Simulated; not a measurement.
# Sb4Ti2, PBE: a self-consistent calculation at fixed positions

Program: an electronic-structure code (development build), plane waves with its own PAW datasets. The cell is strained, with displaced atoms. It was generated, and needn't be a real material.

## Input

Lengths are in Å, energies in eV and positions fractional. Keys for the starting density, mixing and convergence are left out.

```yaml
crystal:
  lattice:
    - [-3.439015, 3.296894, 2.919697]
    - [3.444163, -3.382442, 3.023601]
    - [3.378747, 3.322174, -3.017704]
  atoms:
    - { symbol: Sb, position: [0.646311, 0.152936, 0.856054] }
    - { symbol: Sb, position: [0.182955, 0.408453, 0.507459] }
    - { symbol: Sb, position: [0.438796, 0.914102, 0.213766] }
    - { symbol: Sb, position: [0.81952, 0.650424, 0.470429] }
    - { symbol: Ti, position: [0.289377, 0.270067, 0.011204] }
    - { symbol: Ti, position: [0.724961, 0.757024, 0.037669] }
kpoints:
  mp_grid: { grid: [4, 4, 4], shift: [0.0, 0.5, 0.0] }
magnetization:
  spin_polarized: false
scf:
  occupations: { method: fermi_dirac }
  lower_state_search: "off"
hamiltonian:
  pseudopotentials: { kind: paw }
  xc: pbe
basis:
  ecutwfc: 420
```

## Result

- Free energy: -30937.6844 eV per cell, -5156.2807 eV per atom (its zero depends on the PAW datasets)
- Energy extrapolated to zero smearing: -30937.6219 eV per cell
- Valence electrons: 84
- k-points at the start of the run: 32
- Spin: not polarised

Electrons near each atom are the smooth valence density's integral over a sphere (radii in Å: Sb 1.40, Ti 1.40). The spheres may overlap, only waves up to 11 Å⁻¹ are summed, and the values aren't ionic charges.

| Atom | Electrons |
|---|---|
| Sb 1 | 13.19 |
| Sb 2 | 13.14 |
| Sb 3 | 13.23 |
| Sb 4 | 13.25 |
| Ti 5 | 10.99 |
| Ti 6 | 11.11 |

Long-wave Fourier components of the smooth valence density, as its integral over the cell times exp(-iG·r), in electrons:

| h k l | d, Å | Re | Im |
|---|---|---|---|
| 1 -1 0 | 4.793 | 3.06 | 3.44 |
| 0 0 1 | 4.707 | 5.45 | -6.78 |
| 0 1 -1 | 4.486 | 5.03 | -3.92 |
| 0 1 0 | 4.483 | -0.71 | -0.36 |
| 1 0 -1 | 4.478 | -12.5 | 0.12 |
| 1 0 0 | 4.358 | -11.7 | 4.86 |
| 1 -1 -1 | 3.411 | 1.14 | 1.06 |
| 1 -1 1 | 3.308 | 1.27 | -2.05 |
| 1 1 -1 | 2.971 | 16.7 | -8.45 |
| 1 -2 0 | 2.733 | -22.6 | -6.58 |
| 1 -2 1 | 2.706 | 20.6 | 5.92 |
| 2 -1 -1 | 2.700 | -23.4 | -2.27 |
| 1 0 -2 | 2.698 | 20.5 | -0.09 |
| 0 1 -2 | 2.674 | -26.4 | -1.43 |

This state isn't known to be the ground state.
